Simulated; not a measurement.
# CoF5, a composed functional: a self-consistent calculation at fixed positions

Program: an electronic-structure code (development build), plane waves with its own PAW datasets. The system is an isolated atom, molecule or cluster in a periodic box.

## Input

Lengths are in Å, energies in eV and positions fractional. Keys for the starting density, mixing and convergence are left out.

```yaml
crystal:
  lattice:
    - [11.173069, 0.0, 0.0]
    - [0.0, 11.173069, 0.0]
    - [0.0, 0.0, 11.173069]
  atoms:
    - { symbol: Co, position: [0.5, 0.5, 0.5], spin: 3 }
    - { symbol: F, position: [0.65719504, 0.5, 0.5] }
    - { symbol: F, position: [0.42140248, 0.636134898, 0.5] }
    - { symbol: F, position: [0.42140248, 0.363865102, 0.5] }
    - { symbol: F, position: [0.5, 0.5, 0.65719504] }
    - { symbol: F, position: [0.5, 0.5, 0.34280496] }
kpoints:
  mp_grid: { grid: [1, 1, 1], shift: [0.0, 0.0, 0.0] }
magnetization:
  spin_polarized: true
scf:
  occupations: { method: fermi_dirac }
hamiltonian:
  pseudopotentials: { kind: paw }
  xc: { exchange: r2scan, correlation: pbe }
basis:
  ecutwfc: 500
```

## Result

- Free energy: -9173.8056 eV per cell, -1528.9676 eV per atom (its zero depends on the PAW datasets)
- Energy extrapolated to zero smearing: -9173.8046 eV per cell
- Valence electrons: 52
- k-points at the start of the run: 1
- Spin: collinear
- Total spin moment of the cell: about 4.0 μB

Electrons near each atom are the smooth valence density's integral over a sphere (radii in Å: Co 1.39, F 0.96). The spheres may overlap, only waves up to 11 Å⁻¹ are summed, and the values aren't ionic charges. The spin moments are the program's own, from other spheres that don't overlap.

| Atom | Electrons | Spin moment, μB |
|---|---|---|
| Co 1 | 18.51 | 2.58 |
| F 2 | 6.65 | 0.31 |
| F 3 | 6.65 | 0.31 |
| F 4 | 6.65 | 0.31 |
| F 5 | 6.64 | 0.10 |
| F 6 | 6.64 | 0.10 |

Long-wave Fourier components of the smooth valence density, as its integral over the cell times exp(-iG·r), in electrons:

| h k l | d, Å | Re | Im |
|---|---|---|---|
| 0 0 1 | 11.173 | -44.5 | 0.00 |
| 0 1 0 | 11.173 | -46.0 | 0.00 |
| 1 0 0 | 11.173 | -46.0 | -0.79 |
| 0 1 1 | 7.901 | 38.8 | 0.00 |
| 0 1 -1 | 7.901 | 38.8 | 0.00 |
| 1 0 1 | 7.901 | 38.8 | 0.78 |
| 1 0 -1 | 7.901 | 38.8 | 0.78 |
| 1 1 0 | 7.901 | 40.8 | -1.46 |
| 1 -1 0 | 7.901 | 40.8 | -1.46 |
| 1 1 1 | 6.451 | -33.9 | 1.43 |
| 1 1 -1 | 6.451 | -33.9 | 1.43 |
| 1 -1 1 | 6.451 | -33.9 | 1.43 |
| 1 -1 -1 | 6.451 | -33.9 | 1.43 |
| 0 0 2 | 5.587 | 29.3 | 0.00 |

This state isn't known to be the ground state.
